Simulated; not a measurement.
# In4Ag12, PBE: a self-consistent calculation at fixed positions

Program: an electronic-structure code (development build), plane waves with its own PAW datasets. The cell is a slab in vacuum. It was generated, and needn't be a real material.

## Input

Lengths are in Å, energies in eV and positions fractional. Keys for the starting density, mixing and convergence are left out.

```yaml
crystal:
  lattice:
    - [5.885393, 0.0, 0.0]
    - [0.172428, -4.054984, 0.0]
    - [0.0, 0.0, 23.042814]
  atoms:
    - { symbol: In, position: [0.881927, 0.007818, 0.031586] }
    - { symbol: In, position: [0.380177, 0.009114, 0.162478] }
    - { symbol: In, position: [0.897474, 0.992122, 0.292051] }
    - { symbol: In, position: [0.393154, 0.007918, 0.421587] }
    - { symbol: Ag, position: [0.369076, 0.999835, 0.031675] }
    - { symbol: Ag, position: [0.881475, 0.009374, 0.161063] }
    - { symbol: Ag, position: [0.381009, 0.013502, 0.291153] }
    - { symbol: Ag, position: [0.902056, 0.015489, 0.416863] }
    - { symbol: Ag, position: [0.622373, 0.508448, 0.095831] }
    - { symbol: Ag, position: [0.146444, 0.502231, 0.22531] }
    - { symbol: Ag, position: [0.650787, 0.519505, 0.357975] }
    - { symbol: Ag, position: [0.152652, 0.535622, 0.48721] }
    - { symbol: Ag, position: [0.143223, 0.517826, 0.096472] }
    - { symbol: Ag, position: [0.636258, 0.525698, 0.224666] }
    - { symbol: Ag, position: [0.14389, 0.516288, 0.354632] }
    - { symbol: Ag, position: [0.653018, 0.517787, 0.485853] }
kpoints:
  mp_grid: { grid: [3, 5, 1], shift: [0.0, 0.5, 0.0] }
magnetization:
  spin_polarized: false
scf:
  occupations: { method: fermi_dirac }
  lower_state_search: "off"
hamiltonian:
  pseudopotentials: { kind: paw }
  xc: pbe
basis:
  ecutwfc: 420
```

## Result

- Free energy: -113475.9363 eV per cell, -7092.2460 eV per atom (its zero depends on the PAW datasets)
- Energy extrapolated to zero smearing: -113475.8455 eV per cell
- Valence electrons: 280
- k-points at the start of the run: 8
- Spin: not polarised

Electrons near each atom are the smooth valence density's integral over a sphere (radii in Å: In 1.40, Ag 1.40). The spheres may overlap, only waves up to 11 Å⁻¹ are summed, and the values aren't ionic charges.

| Atom | Electrons |
|---|---|
| In 1 | 11.39 |
| In 2 | 11.55 |
| In 3 | 11.53 |
| In 4 | 11.50 |
| Ag 5 | 17.99 |
| Ag 6 | 18.11 |
| Ag 7 | 18.12 |
| Ag 8 | 18.10 |
| Ag 9 | 18.10 |
| Ag 10 | 18.15 |
| Ag 11 | 18.12 |
| Ag 12 | 17.96 |
| Ag 13 | 18.12 |
| Ag 14 | 18.11 |
| Ag 15 | 18.16 |
| Ag 16 | 17.96 |

Long-wave Fourier components of the smooth valence density, as its integral over the cell times exp(-iG·r), in electrons:

| h k l | d, Å | Re | Im |
|---|---|---|---|
| 0 0 1 | 23.043 | -12.0 | -171 |
| 0 0 2 | 11.521 | 9.89 | -1.73 |
| 0 0 3 | 7.681 | -12.1 | -54.5 |
| 1 0 0 | 5.880 | 0.72 | -4.71 |
| 0 0 4 | 5.761 | 7.80 | -3.59 |
| 1 0 1 | 5.697 | -8.24 | -6.81 |
| 1 0 -1 | 5.697 | -4.16 | -4.54 |
| 1 0 2 | 5.237 | -0.98 | 2.33 |
| 1 0 -2 | 5.237 | 1.04 | -2.56 |
| 1 0 3 | 4.669 | -2.63 | -14.8 |
| 1 0 -3 | 4.669 | -12.2 | -4.70 |
| 0 0 5 | 4.609 | -11.8 | -26.9 |
| 1 0 4 | 4.115 | -23.8 | 1.04 |
| 1 0 -4 | 4.115 | 4.13 | -22.5 |

This state isn't known to be the ground state.
